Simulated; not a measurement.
# SLu, a composed functional: a self-consistent calculation at fixed positions

Program: an electronic-structure code (development build), plane waves with its own PAW datasets. The cell is a known structure type with other elements put in, then strained and with its atoms displaced. It was generated, and needn't be a real material.

## Input

Lengths are in Å, energies in eV and positions fractional. Keys for the starting density, mixing and convergence are left out.

```yaml
crystal:
  lattice:
    - [0.049247, 2.523732, 2.499091]
    - [2.56589, 0.014341, 2.533997]
    - [2.628146, 2.620893, -0.047915]
  atoms:
    - { symbol: S, position: [0.518273, 0.45265, 0.542374] }
    - { symbol: Lu, position: [0.995023, 0.993668, 0.9934] }
kpoints:
  mp_grid: { grid: [6, 6, 6], shift: [0.0, 0.5, 0.5] }
magnetization:
  spin_polarized: false
scf:
  occupations: { method: fermi_dirac, width: 0.0822 }
  lower_state_search: "off"
hamiltonian:
  pseudopotentials: { kind: paw }
  xc:
    exchange: { pbe: { weight: 1.0, kappa: 0.689, mu: 0.1093 } }
    correlation: pbesol
basis:
  ecutwfc: 420
```

## Result

- Free energy: -15474.7953 eV per cell, -7737.3976 eV per atom (its zero depends on the PAW datasets)
- Energy extrapolated to zero smearing: -15474.7856 eV per cell
- Valence electrons: 31
- k-points at the start of the run: 108
- Spin: not polarised

Electrons near each atom are the smooth valence density's integral over a sphere (radii in Å: S 1.32, Lu 1.40). The spheres may overlap, only waves up to 11 Å⁻¹ are summed, and the values aren't ionic charges.

| Atom | Electrons |
|---|---|
| S 1 | 5.78 |
| Lu 2 | 23.34 |

Long-wave Fourier components of the smooth valence density, as the integral over the cell of the density times exp(-iG·r), in electrons:

| h k l | d, Å | Re | Im |
|---|---|---|---|
| 0 0 1 | 3.034 | 14.7 | 1.46 |
| 1 1 1 | 2.959 | 14.4 | 2.15 |
| 0 1 0 | 2.939 | 14.6 | -0.10 |
| 1 0 0 | 2.885 | 14.4 | 0.82 |
| 0 1 1 | 2.571 | 17.5 | 1.33 |
| 1 0 1 | 2.562 | 17.3 | 0.42 |
| 1 1 0 | 2.539 | 17.2 | 1.43 |
| 1 1 2 | 1.855 | 11.9 | 1.55 |
| 0 1 -1 | 1.833 | 11.8 | 0.28 |
| 1 0 -1 | 1.810 | 11.7 | -0.03 |
| 1 2 1 | 1.803 | 11.4 | 1.79 |
| 1 -1 0 | 1.777 | 11.3 | -0.28 |
| 2 1 1 | 1.775 | 11.2 | 1.47 |
| 1 0 2 | 1.578 | 9.19 | 1.07 |

This state isn't known to be the ground state.
